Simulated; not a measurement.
# V2Cl2O2, B3LYP5: a self-consistent calculation at fixed positions

Program: an electronic-structure code (development build), plane waves with its own PAW datasets. The cell matches entry 2106692 of the Crystallography Open Database, at 1.046 times its volume per atom.

## Input

Lengths are in Å, energies in eV and positions fractional. Keys for the starting density, mixing and convergence are left out.

```yaml
crystal:
  lattice:
    - [3.837207, 0.0, 0.0]
    - [0.0, 3.349943, 0.0]
    - [0.0, 0.0, 8.029711]
  atoms:
    - { symbol: V, position: [0.0, 0.5, 0.1148], spin: 2.0 }
    - { symbol: V, position: [0.5, 0.0, 0.8852], spin: 2.0 }
    - { symbol: Cl, position: [0.0, 0.0, 0.3279] }
    - { symbol: Cl, position: [0.5, 0.5, 0.6721] }
    - { symbol: O, position: [0.0, 0.0, 0.9542] }
    - { symbol: O, position: [0.5, 0.5, 0.0458] }
kpoints:
  mp_grid: { grid: [5, 5, 3], shift: [0, 0, 0] }
magnetization:
  spin_polarized: true
scf:
  occupations: { method: methfessel_paxton, width: 0.0516 }
hamiltonian:
  pseudopotentials: { kind: paw }
  xc: b3lyp5
basis:
  ecutwfc: 420
```

## Result

- Free energy: -9141.6369 eV per cell, -1523.6061 eV per atom (its zero depends on the PAW datasets)
- Energy extrapolated to zero smearing: -9141.6369 eV per cell
- Valence electrons: 52
- k-points at the start of the run: 18
- Spin: collinear
- Total spin moment of the cell: about 4.0 μB

Electrons near each atom are the smooth valence density's integral over a sphere (radii in Å: V 1.40, Cl 1.28, O 0.95). The spheres may overlap, only waves up to 11 Å⁻¹ are summed, and the values aren't ionic charges. The spin moments are the program's own, from other spheres that don't overlap.

| Atom | Electrons | Spin moment, μB |
|---|---|---|
| V 1 | 12.34 | 1.56 |
| V 2 | 12.34 | 1.56 |
| Cl 3 | 6.28 | 0.01 |
| Cl 4 | 6.28 | 0.01 |
| O 5 | 5.79 | 0.02 |
| O 6 | 5.79 | 0.02 |

Long-wave Fourier components of the smooth valence density, as its integral over the cell times exp(-iG·r), in electrons:

| h k l | d, Å | Re | Im |
|---|---|---|---|
| 0 0 1 | 8.030 | 23.0 | 0.00 |
| 0 0 2 | 4.015 | 5.82 | 0.00 |
| 1 0 1 | 3.462 | 0.00 | -16.5 |
| 1 0 -1 | 3.462 | 0.00 | 16.5 |
| 0 1 1 | 3.092 | 0.00 | 7.06 |
| 0 1 -1 | 3.092 | 0.00 | -7.06 |
| 1 0 2 | 2.774 | 0.00 | -5.74 |
| 1 0 -2 | 2.774 | 0.00 | 5.74 |
| 0 0 3 | 2.677 | 2.80 | 0.00 |
| 0 1 2 | 2.572 | 0.00 | 23.4 |
| 0 1 -2 | 2.572 | 0.00 | -23.4 |
| 1 1 0 | 2.524 | -1.21 | 0.00 |
| 1 -1 0 | 2.524 | -1.21 | 0.00 |
| 1 1 1 | 2.408 | -5.26 | 0.00 |

This state isn't known to be the ground state. A hybrid can settle in a wrong state on a partly filled d or f shell, so these values are doubtful.
